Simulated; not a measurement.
# Bi3Ir2, PBE: a self-consistent calculation at fixed positions

Program: an electronic-structure code (development build), plane waves with its own PAW datasets. The cell is a known structure type with other elements put in, at an estimated volume. It was generated, and needn't be a real material.

## Input

Lengths are in Å, energies in eV and positions fractional. Keys for the starting density, mixing and convergence are left out.

```yaml
crystal:
  lattice:
    - [-2.165315, 3.589984, 4.485571]
    - [4.330629, 0.0, 0.0]
    - [2.165315, 3.589984, -4.485571]
  atoms:
    - { symbol: Bi, position: [0.0, 0.0, 0.0] }
    - { symbol: Bi, position: [0.7032, 0.5, 0.7032] }
    - { symbol: Bi, position: [0.2968, 0.5, 0.2968] }
    - { symbol: Ir, position: [0.7245, 0.2245, 0.2755] }
    - { symbol: Ir, position: [0.2755, 0.7755, 0.7245] }
kpoints:
  mp_grid: { grid: [3, 5, 3], shift: [0.0, 0.5, 0.0] }
magnetization:
  spin_polarized: false
scf:
  occupations: { method: fermi_dirac, width: 0.0348 }
  lower_state_search: "off"
hamiltonian:
  pseudopotentials: { kind: paw }
  xc: pbe
basis:
  ecutwfc: 420
```

## Result

- Free energy: -61053.8926 eV per cell, -12210.7785 eV per atom (its zero depends on the PAW datasets)
- Energy extrapolated to zero smearing: -61053.8750 eV per cell
- Valence electrons: 79
- k-points at the start of the run: 16
- Spin: not polarised

Electrons near each atom are the smooth valence density's integral over a sphere (radii in Å: Bi 1.40, Ir 1.40). The spheres may overlap, only waves up to 11 Å⁻¹ are summed, and the values aren't ionic charges.

| Atom | Electrons |
|---|---|
| Bi 1 | 12.77 |
| Bi 2 | 12.76 |
| Bi 3 | 12.76 |
| Ir 4 | 15.52 |
| Ir 5 | 15.52 |

Long-wave Fourier components of the smooth valence density, as its integral over the cell times exp(-iG·r), in electrons:

| h k l | d, Å | Re | Im |
|---|---|---|---|
| 0 0 1 | 5.606 | 0.47 | 0.00 |
| 1 0 0 | 5.606 | 0.47 | 0.00 |
| 1 0 -1 | 4.486 | 7.27 | 0.00 |
| 1 -1 -1 | 3.900 | -6.01 | 0.00 |
| 0 1 0 | 3.900 | -6.00 | 0.00 |
| 0 1 1 | 3.708 | -8.64 | 0.00 |
| 1 -1 0 | 3.708 | -8.64 | 0.00 |
| 1 0 1 | 3.590 | 16.9 | 0.00 |
| 1 -1 -2 | 2.858 | 29.7 | 0.00 |
| 0 1 -1 | 2.858 | 29.7 | 0.00 |
| 1 1 0 | 2.858 | 29.7 | 0.00 |
| 2 -1 -1 | 2.858 | 29.7 | 0.00 |
| 0 0 2 | 2.803 | -22.4 | 0.00 |
| 2 0 0 | 2.803 | -22.4 | 0.00 |

This state isn't known to be the ground state.
